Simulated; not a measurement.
# V2Se6Tb4, RPBE: a self-consistent calculation at fixed positions

Program: an electronic-structure code (development build), plane waves with its own PAW datasets. The cell is a known structure type with other elements put in, at an estimated volume. It was generated, and needn't be a real material.

## Input

Lengths are in Å, energies in eV and positions fractional. Keys for the starting density, mixing and convergence are left out.

```yaml
crystal:
  lattice:
    - [0.0, 7.59512902, 0.0]
    - [6.59205451, -3.79756501, 0.0]
    - [4.20811209, 0.0, -7.01457355]
  atoms:
    - { symbol: V, position: [0.15932, 0.4856, 0.8429] }
    - { symbol: V, position: [0.32628, 0.4856, 0.3429] }
    - { symbol: Se, position: [0.18079, 0.20634, 0.7315] }
    - { symbol: Se, position: [0.02555, 0.20634, 0.2315] }
    - { symbol: Se, position: [0.53428, 0.86988, 0.7212] }
    - { symbol: Se, position: [0.3356, 0.86988, 0.2212] }
    - { symbol: Se, position: [0.85252, 0.53364, 0.7492] }
    - { symbol: Se, position: [0.68112, 0.53364, 0.2492] }
    - { symbol: Tb, position: [0.496, 0.122, 0.84] }
    - { symbol: Tb, position: [0.626, 0.122, 0.34] }
    - { symbol: Tb, position: [0.783, 0.744, 0.897] }
    - { symbol: Tb, position: [0.961, 0.744, 0.397] }
kpoints:
  mp_grid: { grid: [3, 3, 3], shift: [0.0, 0.0, 0.0] }
magnetization:
  spin_polarized: false
scf:
  occupations: { method: fermi_dirac }
  lower_state_search: "off"
hamiltonian:
  pseudopotentials: { kind: paw }
  xc: rpbe
basis:
  ecutwfc: 420
```

## Result

- Free energy: -78493.0684 eV per cell, -6541.0890 eV per atom (its zero depends on the PAW datasets)
- Energy extrapolated to zero smearing: -78491.2405 eV per cell
- Valence electrons: 198
- k-points at the start of the run: 10
- Spin: not polarised

Electrons near each atom are the smooth valence density's integral over a sphere (radii in Å: V 1.40, Se 1.40, Tb 1.40). The spheres may overlap, only waves up to 11 Å⁻¹ are summed, and the values aren't ionic charges.

| Atom | Electrons |
|---|---|
| V 1 | 11.74 |
| V 2 | 11.74 |
| Se 3 | 15.07 |
| Se 4 | 15.07 |
| Se 5 | 15.32 |
| Se 6 | 15.32 |
| Se 7 | 15.42 |
| Se 8 | 15.42 |
| Tb 9 | 17.02 |
| Tb 10 | 17.02 |
| Tb 11 | 17.11 |
| Tb 12 | 17.11 |

Long-wave Fourier components of the smooth valence density, as its integral over the cell times exp(-iG·r), in electrons:

| h k l | d, Å | Re | Im |
|---|---|---|---|
| 1 0 0 | 6.305 | -6.32 | 11.6 |
| 1 -1 0 | 6.305 | -6.32 | -11.6 |
| 0 1 0 | 5.653 | -1.02 | 7.11 |
| 1 0 1 | 5.546 | -4.58 | -0.23 |
| 1 -1 -1 | 5.546 | 4.58 | -0.23 |
| 1 0 -1 | 4.136 | -3.07 | 3.37 |
| 1 -1 1 | 4.136 | 3.07 | 3.37 |
| 0 1 2 | 4.059 | -6.03 | 9.49 |
| 1 1 1 | 3.803 | -16.2 | -71.8 |
| 1 -2 -1 | 3.803 | 16.2 | -71.8 |
| 2 -1 0 | 3.798 | 73.9 | 0.00 |
| 1 0 2 | 3.524 | -2.80 | 3.65 |
| 1 -1 -2 | 3.524 | -2.80 | -3.65 |
| 0 0 2 | 3.507 | -81.1 | 51.0 |

This state isn't known to be the ground state.
